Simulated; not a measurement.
# F8Li4Cs4, r2SCAN: a self-consistent calculation at fixed positions

Program: an electronic-structure code (development build), plane waves with its own PAW datasets. The cell matches entry 4343820 of the Crystallography Open Database, at 1.027 times its volume per atom.

## Input

Lengths are in Å, energies in eV and positions fractional. Keys for the starting density, mixing and convergence are left out.

```yaml
crystal:
  lattice:
    - [6.063523, 0.0, 0.0]
    - [3.031762, -5.871831, 0.0]
    - [0.11667, 0.0, -8.252021]
  atoms:
    - { symbol: F, position: [0.663, 0.674, 0.75] }
    - { symbol: F, position: [0.337, 0.326, 0.25] }
    - { symbol: Li, position: [0.459, 0.582, 0.638] }
    - { symbol: Li, position: [0.959, 0.582, 0.862] }
    - { symbol: Li, position: [0.541, 0.418, 0.362] }
    - { symbol: Li, position: [0.041, 0.418, 0.138] }
    - { symbol: Cs, position: [0.6617, 0.1822, 0.9275] }
    - { symbol: Cs, position: [0.1561, 0.1822, 0.5725] }
    - { symbol: Cs, position: [0.3383, 0.8178, 0.0725] }
    - { symbol: Cs, position: [0.8439, 0.8178, 0.4275] }
    - { symbol: F, position: [0.151, 0.698, 0.75] }
    - { symbol: F, position: [0.849, 0.302, 0.25] }
    - { symbol: F, position: [0.601, 0.286, 0.577] }
    - { symbol: F, position: [0.113, 0.286, 0.923] }
    - { symbol: F, position: [0.399, 0.714, 0.423] }
    - { symbol: F, position: [0.887, 0.714, 0.077] }
kpoints:
  mp_grid: { grid: [4, 3, 2], shift: [0.0, 0.5, 0.5] }
magnetization:
  spin_polarized: false
scf:
  occupations: { method: fermi_dirac }
  lower_state_search: "off"
hamiltonian:
  pseudopotentials: { kind: paw }
  xc: r2scan
basis:
  ecutwfc: 500
```

## Result

- Free energy: -30067.2242 eV per cell, -1879.2015 eV per atom (its zero depends on the PAW datasets)
- Energy extrapolated to zero smearing: -30067.2242 eV per cell
- Valence electrons: 104
- k-points at the start of the run: 12
- Spin: not polarised

Electrons near each atom are the smooth valence density's integral over a sphere (radii in Å: F 0.96, Li 1.40, Cs 1.40). The spheres may overlap, only waves up to 11 Å⁻¹ are summed, and the values aren't ionic charges.

| Atom | Electrons |
|---|---|
| F 1 | 6.73 |
| F 2 | 6.73 |
| Li 3 | 4.08 |
| Li 4 | 4.08 |
| Li 5 | 4.08 |
| Li 6 | 4.08 |
| Cs 7 | 6.69 |
| Cs 8 | 6.69 |
| Cs 9 | 6.69 |
| Cs 10 | 6.69 |
| F 11 | 6.72 |
| F 12 | 6.72 |
| F 13 | 6.75 |
| F 14 | 6.75 |
| F 15 | 6.75 |
| F 16 | 6.75 |

Long-wave Fourier components of the smooth valence density, as its integral over the cell times exp(-iG·r), in electrons:

| h k l | d, Å | Re | Im |
|---|---|---|---|
| 0 1 0 | 5.872 | -14.5 | 0.00 |
| 1 0 0 | 5.387 | 0.59 | 0.00 |
| 1 1 0 | 5.387 | 0.59 | 0.00 |
| 0 1 1 | 4.784 | -6.76 | 0.00 |
| 0 1 -1 | 4.784 | 6.76 | 0.00 |
| 1 0 1 | 4.537 | 13.0 | 0.00 |
| 1 1 1 | 4.537 | -13.0 | 0.00 |
| 1 0 -1 | 4.485 | 13.6 | 0.00 |
| 1 1 -1 | 4.485 | -13.6 | 0.00 |
| 0 0 2 | 4.126 | -0.60 | 0.00 |
| 0 1 2 | 3.376 | 11.1 | 0.00 |
| 0 1 -2 | 3.376 | 11.2 | 0.00 |
| 1 0 2 | 3.296 | -0.29 | 0.00 |
| 1 1 2 | 3.296 | -0.29 | 0.00 |

This state isn't known to be the ground state.
